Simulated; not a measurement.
# Pb4Cu3O8Cl, PBE: a self-consistent calculation at fixed positions

Program: an electronic-structure code (development build), plane waves with its own PAW datasets. The cell is a known structure type with other elements put in, at an estimated volume. It was generated, and needn't be a real material.

## Input

Lengths are in Å, energies in eV and positions fractional. Keys for the starting density, mixing and convergence are left out.

```yaml
crystal:
  lattice:
    - [3.94789187, 0.0, 0.0]
    - [0.0, 3.94789187, 0.0]
    - [0.0, 0.0, 15.41893658]
  atoms:
    - { symbol: Pb, position: [0.0, 0.0, 0.0] }
    - { symbol: Pb, position: [0.0, 0.0, 0.237] }
    - { symbol: Pb, position: [0.0, 0.0, 0.501] }
    - { symbol: Pb, position: [0.0, 0.0, 0.745] }
    - { symbol: Cu, position: [0.5, 0.5, 0.363], spin: 1.0 }
    - { symbol: Cu, position: [0.5, 0.5, 0.619], spin: -1.0 }
    - { symbol: Cu, position: [0.5, 0.5, 0.87], spin: -1.0 }
    - { symbol: O, position: [0.5, 0.0, 0.339] }
    - { symbol: O, position: [0.0, 0.5, 0.339] }
    - { symbol: O, position: [0.5, 0.5, 0.478] }
    - { symbol: O, position: [0.5, 0.0, 0.607] }
    - { symbol: O, position: [0.0, 0.5, 0.607] }
    - { symbol: O, position: [0.5, 0.5, 0.747] }
    - { symbol: O, position: [0.5, 0.0, 0.915] }
    - { symbol: O, position: [0.0, 0.5, 0.915] }
    - { symbol: Cl, position: [0.5, 0.5, 0.121] }
kpoints:
  mp_grid: { grid: [5, 5, 2], shift: [0.5, 0.5, 0.0] }
magnetization:
  spin_polarized: true
scf:
  occupations: { method: gaussian, width: 0.0234 }
hamiltonian:
  pseudopotentials: { kind: paw }
  xc: pbe
basis:
  ecutwfc: 420
```

## Result

- Free energy: -73111.3587 eV per cell, -4569.4599 eV per atom (its zero depends on the PAW datasets)
- Energy extrapolated to zero smearing: -73111.3568 eV per cell
- Valence electrons: 168
- k-points at the start of the run: 12
- Spin: collinear
- Total spin moment of the cell: about -0.8 μB

Electrons near each atom are the smooth valence density's integral over a sphere (radii in Å: Pb 1.40, Cu 1.40, O 0.95, Cl 1.28). The spheres may overlap, only waves up to 11 Å⁻¹ are summed, and the values aren't ionic charges. The spin moments are the program's own, from other spheres that don't overlap.

| Atom | Electrons | Spin moment, μB |
|---|---|---|
| Pb 1 | 11.91 | -0.01 |
| Pb 2 | 11.80 | 0.00 |
| Pb 3 | 11.76 | -0.03 |
| Pb 4 | 11.69 | 0.00 |
| Cu 5 | 19.25 | -0.10 |
| Cu 6 | 19.09 | -0.02 |
| Cu 7 | 18.77 | -0.18 |
| O 8 | 5.55 | -0.02 |
| O 9 | 5.55 | -0.02 |
| O 10 | 5.56 | -0.15 |
| O 11 | 5.58 | -0.04 |
| O 12 | 5.58 | -0.04 |
| O 13 | 5.59 | -0.02 |
| O 14 | 5.56 | -0.07 |
| O 15 | 5.56 | -0.07 |
| Cl 16 | 6.17 | -0.01 |

Long-wave Fourier components of the smooth valence density, as its integral over the cell times exp(-iG·r), in electrons:

| h k l | d, Å | Re | Im |
|---|---|---|---|
| 0 0 1 | 15.419 | -18.9 | 16.1 |
| 0 0 2 | 7.710 | 1.00 | 19.2 |
| 0 0 3 | 5.140 | 17.2 | 22.7 |
| 0 1 0 | 3.948 | -25.3 | 0.00 |
| 1 0 0 | 3.948 | -25.3 | 0.00 |
| 0 0 4 | 3.855 | -26.3 | -6.43 |
| 0 1 1 | 3.825 | 13.2 | -11.5 |
| 0 1 -1 | 3.825 | 13.2 | 11.5 |
| 1 0 1 | 3.825 | 13.2 | -11.5 |
| 1 0 -1 | 3.825 | 13.2 | 11.5 |
| 0 1 2 | 3.514 | 2.30 | -14.1 |
| 0 1 -2 | 3.514 | 2.30 | 14.1 |
| 1 0 2 | 3.514 | 2.30 | -14.1 |
| 1 0 -2 | 3.514 | 2.30 | 14.1 |

This state isn't known to be the ground state.
